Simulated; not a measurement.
# Pt3S4Sr2, r2SCAN0: a self-consistent calculation at fixed positions

Program: an electronic-structure code (development build), plane waves with its own PAW datasets. The cell is a known structure type with other elements put in, then strained and with its atoms displaced. It was generated, and needn't be a real material.

## Input

Lengths are in Å, energies in eV and positions fractional. Keys for the starting density, mixing and convergence are left out.

```yaml
crystal:
  lattice:
    - [-5.332832, 0.000843, 3.089989]
    - [5.357392, -0.025714, 3.13173]
    - [-0.004349, 6.572257, 3.084394]
  atoms:
    - { symbol: Pt, position: [0.993685, 0.003968, 0.996004] }
    - { symbol: S, position: [0.701095, 0.035268, 0.248438] }
    - { symbol: S, position: [0.281389, 0.938689, 0.761103] }
    - { symbol: S, position: [0.95512, 0.269236, 0.774318] }
    - { symbol: S, position: [0.028109, 0.728893, 0.239198] }
    - { symbol: Pt, position: [0.007284, 0.507451, 0.012407] }
    - { symbol: Pt, position: [0.513718, 0.020226, 0.980716] }
    - { symbol: Sr, position: [0.653494, 0.653496, 0.680074] }
    - { symbol: Sr, position: [0.321526, 0.321963, 0.321853] }
kpoints:
  mp_grid: { grid: [2, 2, 2], shift: [0, 0, 0] }
magnetization:
  spin_polarized: false
scf:
  occupations: { method: fermi_dirac }
hamiltonian:
  pseudopotentials: { kind: paw }
  xc: r2scan0
basis:
  ecutwfc: 500
```

## Result

The hybrid ran on the mesh above. Its free energy and density were then corrected to a 4×4×3 mesh, by adding the change that an r2SCAN run showed between the two meshes.

- Free energy: -48339.0291 eV per cell, -5371.0032 eV per atom (its zero depends on the PAW datasets)
- Valence electrons: 98
- k-points at the start of the run: 8
- Spin: not polarised

Electrons near each atom are the smooth valence density's integral over a sphere (radii in Å: Pt 1.40, S 1.32, Sr 1.40). The spheres may overlap, only waves up to 11 Å⁻¹ are summed, and the values aren't ionic charges.

| Atom | Electrons |
|---|---|
| Pt 1 | 17.34 |
| S 2 | 5.42 |
| S 3 | 5.53 |
| S 4 | 5.71 |
| S 5 | 5.53 |
| Pt 6 | 17.17 |
| Pt 7 | 17.21 |
| Sr 8 | 7.89 |
| Sr 9 | 7.88 |

Long-wave Fourier components of the smooth valence density, as its integral over the cell times exp(-iG·r), in electrons:

| h k l | d, Å | Re | Im |
|---|---|---|---|
| 0 0 1 | 6.585 | 42.6 | 1.06 |
| 1 -1 0 | 5.345 | -9.02 | 0.32 |
| 0 1 0 | 5.009 | 15.1 | -1.41 |
| 0 1 1 | 4.976 | 13.5 | 0.73 |
| 1 0 0 | 4.971 | 14.3 | 0.98 |
| 1 0 1 | 4.956 | 14.4 | -1.79 |
| 1 -1 1 | 4.160 | -19.9 | -0.30 |
| 1 -1 -1 | 4.140 | -18.7 | 1.12 |
| 0 1 -1 | 3.421 | 17.7 | -3.22 |
| 1 0 -1 | 3.403 | 18.5 | 3.61 |
| 0 1 2 | 3.389 | 18.3 | 4.50 |
| 1 0 2 | 3.389 | 17.7 | -2.38 |
| 0 0 2 | 3.292 | 16.6 | 2.60 |
| 1 1 1 | 3.111 | 8.99 | 5.54 |

This state isn't known to be the ground state.
